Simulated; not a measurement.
# F8H6K2, PBE: a self-consistent calculation at fixed positions

Program: an electronic-structure code (development build), plane waves with its own PAW datasets. The cell is strained, with displaced atoms. It was generated, and needn't be a real material.

## Input

Lengths are in Å, energies in eV and positions fractional. Keys for the starting density, mixing and convergence are left out.

```yaml
crystal:
  lattice:
    - [3.735869, 2.156637, 3.950251]
    - [-3.736333, 2.158304, 3.949779]
    - [0.001212, -4.313479, 3.949216]
  atoms:
    - { symbol: F, position: [0.578711, 0.930159, 0.252512] }
    - { symbol: F, position: [0.237381, 0.585077, 0.9366] }
    - { symbol: F, position: [0.921847, 0.25893, 0.576007] }
    - { symbol: F, position: [0.423818, 0.074778, 0.743208] }
    - { symbol: F, position: [0.746055, 0.423375, 0.078535] }
    - { symbol: F, position: [0.059638, 0.768153, 0.430469] }
    - { symbol: H, position: [0.45232, 0.047082, 0.261004] }
    - { symbol: H, position: [0.239335, 0.456493, 0.065828] }
    - { symbol: H, position: [0.045534, 0.251928, 0.457459] }
    - { symbol: H, position: [0.554417, 0.96357, 0.734687] }
    - { symbol: H, position: [0.748006, 0.550603, 0.955555] }
    - { symbol: H, position: [0.952547, 0.750859, 0.54079] }
    - { symbol: F, position: [0.249674, 0.247266, 0.255133] }
    - { symbol: F, position: [0.74301, 0.749609, 0.751322] }
    - { symbol: K, position: [0.997295, 0.992375, 0.982667] }
    - { symbol: K, position: [0.493116, 0.499549, 0.498126] }
kpoints:
  mp_grid: { grid: [3, 3, 3], shift: [0.0, 0.0, 0.0] }
magnetization:
  spin_polarized: false
scf:
  occupations: { method: fermi_dirac }
  lower_state_search: "off"
hamiltonian:
  pseudopotentials: { kind: paw }
  xc: pbe
basis:
  ecutwfc: 420
```

## Result

- Free energy: -9645.7674 eV per cell, -602.8605 eV per atom (its zero depends on the PAW datasets)
- Energy extrapolated to zero smearing: -9645.7674 eV per cell
- Valence electrons: 80
- k-points at the start of the run: 14
- Spin: not polarised

Electrons near each atom are the smooth valence density's integral over a sphere (radii in Å: F 0.96, H 0.66, K 1.40). The spheres may overlap, only waves up to 11 Å⁻¹ are summed, and the values aren't ionic charges.

| Atom | Electrons |
|---|---|
| F 1 | 6.87 |
| F 2 | 6.83 |
| F 3 | 6.87 |
| F 4 | 6.87 |
| F 5 | 6.85 |
| F 6 | 6.94 |
| H 7 | 1.24 |
| H 8 | 1.06 |
| H 9 | 1.26 |
| H 10 | 1.25 |
| H 11 | 1.15 |
| H 12 | 1.65 |
| F 13 | 6.73 |
| F 14 | 6.73 |
| K 15 | 7.83 |
| K 16 | 7.82 |

Long-wave Fourier components of the smooth valence density, as its integral over the cell times exp(-iG·r), in electrons:

| h k l | d, Å | Re | Im |
|---|---|---|---|
| 0 1 0 | 5.680 | 0.81 | 0.42 |
| 1 0 0 | 5.679 | 0.42 | 0.68 |
| 0 0 1 | 5.679 | -0.66 | 0.29 |
| 1 1 0 | 4.370 | -2.83 | 0.66 |
| 1 0 1 | 4.370 | -2.28 | 0.72 |
| 0 1 1 | 4.369 | -3.89 | 1.74 |
| 1 1 1 | 3.950 | 1.46 | 0.68 |
| 0 1 -1 | 3.737 | 5.48 | 0.27 |
| 1 -1 0 | 3.736 | 5.84 | -0.99 |
| 1 0 -1 | 3.735 | 6.15 | -0.78 |
| 1 -1 1 | 3.122 | -1.06 | -0.02 |
| 1 1 -1 | 3.121 | 0.02 | 0.24 |
| 1 -1 -1 | 3.120 | -1.33 | 0.42 |
| 0 2 0 | 2.840 | 1.24 | 1.51 |

This state isn't known to be the ground state.
